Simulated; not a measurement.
# Cu4Pb2F4, HSE06: a self-consistent calculation at fixed positions

Program: an electronic-structure code (development build), plane waves with its own PAW datasets. The cell is a known structure type with other elements put in, then strained and with its atoms displaced. It was generated, and needn't be a real material.

## Input

Lengths are in Å, energies in eV and positions fractional. Keys for the starting density, mixing and convergence are left out.

```yaml
crystal:
  lattice:
    - [4.192043, 4.229647, -0.002293]
    - [4.192029, -4.229634, -0.007443]
    - [4.158173, -0.002744, -4.51132]
  atoms:
    - { symbol: Cu, position: [0.990016, 0.000582, 0.001739] }
    - { symbol: Cu, position: [0.976481, 0.032743, 0.502806] }
    - { symbol: Pb, position: [0.358324, 0.633047, 0.762563] }
    - { symbol: Pb, position: [0.619643, 0.374337, 0.259262] }
    - { symbol: F, position: [0.371286, 0.000879, 0.764584] }
    - { symbol: F, position: [0.99438, 0.628564, 0.726072] }
    - { symbol: F, position: [0.642327, 0.013073, 0.224023] }
    - { symbol: F, position: [0.975763, 0.349242, 0.289106] }
    - { symbol: Cu, position: [0.492368, 0.016669, 0.02018] }
    - { symbol: Cu, position: [0.957519, 0.481705, 0.531932] }
kpoints:
  mp_grid: { grid: [2, 2, 3], shift: [0, 0, 0] }
magnetization:
  spin_polarized: false
scf:
  occupations: { method: gaussian, width: 0.0145 }
hamiltonian:
  pseudopotentials: { kind: paw }
  xc: hse06
basis:
  ecutwfc: 420
```

## Result

The hybrid ran on the mesh above. Its free energy and density were then corrected to a 4×4×4 mesh, by adding the change that a PBE run showed between the two meshes.

- Free energy: -53541.8963 eV per cell, -5354.1896 eV per atom (its zero depends on the PAW datasets)
- Valence electrons: 132
- k-points at the start of the run: 8
- Spin: not polarised

Electrons near each atom are the smooth valence density's integral over a sphere (radii in Å: Cu 1.40, Pb 1.40, F 0.96). The spheres may overlap, only waves up to 11 Å⁻¹ are summed, and the values aren't ionic charges.

| Atom | Electrons |
|---|---|
| Cu 1 | 18.58 |
| Cu 2 | 19.00 |
| Pb 3 | 11.94 |
| Pb 4 | 11.95 |
| F 5 | 6.78 |
| F 6 | 6.78 |
| F 7 | 6.82 |
| F 8 | 6.89 |
| Cu 9 | 18.64 |
| Cu 10 | 18.70 |

Long-wave Fourier components of the smooth valence density, as its integral over the cell times exp(-iG·r), in electrons:

| h k l | d, Å | Re | Im |
|---|---|---|---|
| 1 0 0 | 4.981 | 22.9 | 7.79 |
| 0 1 0 | 4.977 | 23.6 | -8.03 |
| 0 1 1 | 4.960 | 11.7 | -0.60 |
| 1 0 1 | 4.956 | -11.8 | -1.22 |
| 0 0 1 | 4.506 | -0.40 | 1.58 |
| 1 -1 0 | 4.230 | -18.6 | 1.40 |
| 1 1 1 | 4.192 | 0.37 | 6.64 |
| 1 -1 -1 | 3.086 | 0.56 | -0.86 |
| 1 -1 1 | 3.082 | 1.72 | -5.55 |
| 1 1 0 | 3.079 | 3.06 | -4.38 |
| 1 1 2 | 3.060 | 3.62 | 5.83 |
| 0 2 1 | 2.977 | 26.5 | -0.14 |
| 2 0 1 | 2.977 | -25.1 | -8.13 |
| 1 0 -1 | 2.688 | -46.5 | -11.0 |

This state isn't known to be the ground state.
